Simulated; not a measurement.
# Si2Ag2Ce, PBE: a self-consistent calculation at fixed positions

Program: an electronic-structure code (development build), plane waves with its own PAW datasets. The cell is a known structure type with other elements put in, at an estimated volume. It was generated, and needn't be a real material.

## Input

Lengths are in Å, energies in eV and positions fractional. Keys for the starting density, mixing and convergence are left out.

```yaml
crystal:
  lattice:
    - [0.0, 4.219943, 0.0]
    - [4.219943, 0.0, 0.0]
    - [2.109971, 2.109971, -5.355079]
  atoms:
    - { symbol: Si, position: [0.378, 0.378, 0.244] }
    - { symbol: Si, position: [0.622, 0.622, 0.756] }
    - { symbol: Ag, position: [0.75, 0.25, 0.5] }
    - { symbol: Ag, position: [0.25, 0.75, 0.5] }
    - { symbol: Ce, position: [0.0, 0.0, 0.0] }
kpoints:
  mp_grid: { grid: [5, 5, 4], shift: [0.5, 0.5, 0.5] }
magnetization:
  spin_polarized: false
scf:
  occupations: { method: fermi_dirac }
  lower_state_search: "off"
hamiltonian:
  pseudopotentials: { kind: paw }
  xc: pbe
basis:
  ecutwfc: 420
```

## Result

- Free energy: -23030.0869 eV per cell, -4606.0174 eV per atom (its zero depends on the PAW datasets)
- Energy extrapolated to zero smearing: -23029.9658 eV per cell
- Valence electrons: 58
- k-points at the start of the run: 30
- Spin: not polarised

Electrons near each atom are the smooth valence density's integral over a sphere (radii in Å: Si 1.40, Ag 1.40, Ce 1.40). The spheres may overlap, only waves up to 11 Å⁻¹ are summed, and the values aren't ionic charges.

| Atom | Electrons |
|---|---|
| Si 1 | 3.47 |
| Si 2 | 3.47 |
| Ag 3 | 18.35 |
| Ag 4 | 18.35 |
| Ce 5 | 9.28 |

Long-wave Fourier components of the smooth valence density, as its integral over the cell times exp(-iG·r), in electrons:

| h k l | d, Å | Re | Im |
|---|---|---|---|
| 0 0 1 | 5.355 | -24.2 | 0.00 |
| 0 1 0 | 3.926 | 3.80 | 0.00 |
| 0 1 1 | 3.926 | 3.81 | 0.00 |
| 1 0 0 | 3.926 | 3.80 | 0.00 |
| 1 0 1 | 3.926 | 3.81 | 0.00 |
| 1 -1 0 | 2.984 | -18.6 | 0.00 |
| 1 1 1 | 2.984 | -18.6 | 0.00 |
| 0 1 2 | 2.725 | 4.83 | 0.00 |
| 0 1 -1 | 2.725 | 4.83 | 0.00 |
| 1 0 2 | 2.725 | 4.83 | 0.00 |
| 1 0 -1 | 2.725 | 4.83 | 0.00 |
| 0 0 2 | 2.678 | 25.1 | 0.00 |
| 1 1 0 | 2.607 | 25.9 | 0.00 |
| 1 1 2 | 2.607 | 25.9 | 0.00 |

This state isn't known to be the ground state.
